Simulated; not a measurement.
# Br4Cd2, PBE: a self-consistent calculation at fixed positions

Program: an electronic-structure code (development build), plane waves with its own PAW datasets. The cell is a known structure type with other elements put in, then strained and with its atoms displaced. It was generated, and needn't be a real material.

## Input

Lengths are in Å, energies in eV and positions fractional. Keys for the starting density, mixing and convergence are left out.

```yaml
crystal:
  lattice:
    - [0.046692, 0.075284, 6.113146]
    - [6.117796, -0.023209, 0.046911]
    - [3.01387, 5.672061, -2.962458]
  atoms:
    - { symbol: Br, position: [0.118827, 0.082408, 0.233813] }
    - { symbol: Br, position: [0.905865, 0.911127, 0.76105] }
    - { symbol: Br, position: [0.369414, 0.340498, 0.762866] }
    - { symbol: Br, position: [0.606426, 0.656282, 0.238685] }
    - { symbol: Cd, position: [0.264999, 0.00467, 0.011351] }
    - { symbol: Cd, position: [0.774958, 0.978309, 0.033894] }
kpoints:
  mp_grid: { grid: [4, 4, 3], shift: [0.5, 0.0, 0.5] }
magnetization:
  spin_polarized: false
scf:
  occupations: { method: fermi_dirac }
  lower_state_search: "off"
hamiltonian:
  pseudopotentials: { kind: paw }
  xc: pbe
basis:
  ecutwfc: 420
```

## Result

- Free energy: -27644.3040 eV per cell, -4607.3840 eV per atom (its zero depends on the PAW datasets)
- Energy extrapolated to zero smearing: -27644.3040 eV per cell
- Valence electrons: 68
- k-points at the start of the run: 24
- Spin: not polarised

Electrons near each atom are the smooth valence density's integral over a sphere (radii in Å: Br 1.40, Cd 1.40). The spheres may overlap, only waves up to 11 Å⁻¹ are summed, and the values aren't ionic charges.

| Atom | Electrons |
|---|---|
| Br 1 | 6.42 |
| Br 2 | 6.19 |
| Br 3 | 6.19 |
| Br 4 | 6.24 |
| Cd 5 | 19.25 |
| Cd 6 | 19.04 |

Long-wave Fourier components of the smooth valence density, as its integral over the cell times exp(-iG·r), in electrons:

| h k l | d, Å | Re | Im |
|---|---|---|---|
| 0 0 1 | 5.720 | 36.4 | -4.83 |
| 1 0 0 | 5.447 | 1.60 | -1.40 |
| 0 1 0 | 5.412 | 37.7 | 1.97 |
| 0 1 1 | 5.377 | 38.2 | -3.16 |
| 1 0 -1 | 5.336 | -1.87 | -1.36 |
| 1 1 0 | 4.357 | 0.10 | -0.20 |
| 1 -1 -1 | 4.290 | 1.78 | -0.43 |
| 1 1 1 | 3.486 | -13.2 | -0.43 |
| 1 -1 0 | 3.470 | 17.4 | -0.85 |
| 1 1 -1 | 3.446 | 10.3 | -0.12 |
| 1 -1 -2 | 3.395 | -14.4 | 0.23 |
| 1 0 1 | 3.272 | 3.24 | -0.28 |
| 0 1 -1 | 3.248 | 25.3 | 5.39 |
| 0 1 2 | 3.225 | 25.5 | -6.79 |

This state isn't known to be the ground state.
